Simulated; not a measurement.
# In6Tm2, PBE: a self-consistent calculation at fixed positions

Program: an electronic-structure code (development build), plane waves with its own PAW datasets. The cell matches entry 2310954 of the Crystallography Open Database, at 1.032 times its volume per atom.

## Input

Lengths are in Å, energies in eV and positions fractional. Keys for the starting density, mixing and convergence are left out.

```yaml
crystal:
  lattice:
    - [4.60880282, 0.0, 0.0]
    - [0.0, 9.21760564, 0.0]
    - [0.0, 0.0, 4.60880282]
  atoms:
    - { symbol: In, position: [0.0, 0.25, 0.5] }
    - { symbol: In, position: [0.0, 0.75, 0.5] }
    - { symbol: In, position: [0.5, 0.0, 0.5] }
    - { symbol: In, position: [0.5, 0.5, 0.5] }
    - { symbol: In, position: [0.5, 0.25, 0.0] }
    - { symbol: In, position: [0.5, 0.75, 0.0] }
    - { symbol: Tm, position: [0.0, 0.0, 0.0], spin: 2.0 }
    - { symbol: Tm, position: [0.0, 0.5, 0.0], spin: -2.0 }
kpoints:
  mp_grid: { grid: [4, 2, 4], shift: [0.0, 0.5, 0.0] }
magnetization:
  spin_polarized: true
scf:
  occupations: { method: fermi_dirac }
hamiltonian:
  pseudopotentials: { kind: paw }
  xc: pbe
basis:
  ecutwfc: 420
```

## Result

- Free energy: -59413.4918 eV per cell, -7426.6865 eV per atom (its zero depends on the PAW datasets)
- Energy extrapolated to zero smearing: -59413.2498 eV per cell
- Valence electrons: 124
- k-points at the start of the run: 16 (the crystal's symmetry wasn't imposed)
- Spin: collinear
- Total spin moment of the cell: about 0.0 μB

Electrons near each atom are the smooth valence density's integral over a sphere (radii in Å: In 1.40, Tm 1.40). The spheres may overlap, only waves up to 11 Å⁻¹ are summed, and the values aren't ionic charges. The spin moments are the program's own, from other spheres that don't overlap.

| Atom | Electrons | Spin moment, μB |
|---|---|---|
| In 1 | 11.47 | 0.00 |
| In 2 | 11.47 | 0.00 |
| In 3 | 11.47 | 0.00 |
| In 4 | 11.47 | 0.00 |
| In 5 | 11.47 | 0.00 |
| In 6 | 11.47 | 0.00 |
| Tm 7 | 20.87 | 1.31 |
| Tm 8 | 20.87 | -1.31 |

Long-wave Fourier components of the smooth valence density, as its integral over the cell times exp(-iG·r), in electrons:

| h k l | d, Å | Re | Im |
|---|---|---|---|
| 0 0 1 | 4.609 | 18.0 | 0.00 |
| 0 2 0 | 4.609 | 18.0 | 0.00 |
| 1 0 0 | 4.609 | 18.0 | 0.00 |
| 0 2 1 | 3.259 | 16.6 | 0.00 |
| 0 2 -1 | 3.259 | 16.6 | 0.00 |
| 1 0 1 | 3.259 | 16.6 | 0.00 |
| 1 0 -1 | 3.259 | 16.6 | 0.00 |
| 1 2 0 | 3.259 | 16.6 | 0.00 |
| 1 -2 0 | 3.259 | 16.6 | 0.00 |
| 1 2 1 | 2.661 | 69.4 | 0.00 |
| 1 2 -1 | 2.661 | 69.4 | 0.00 |
| 1 -2 1 | 2.661 | 69.4 | 0.00 |
| 1 -2 -1 | 2.661 | 69.4 | 0.00 |
| 0 0 2 | 2.304 | 60.5 | 0.00 |

This state isn't known to be the ground state. An open f shell has many self-consistent states, and a run often ends in a higher one.
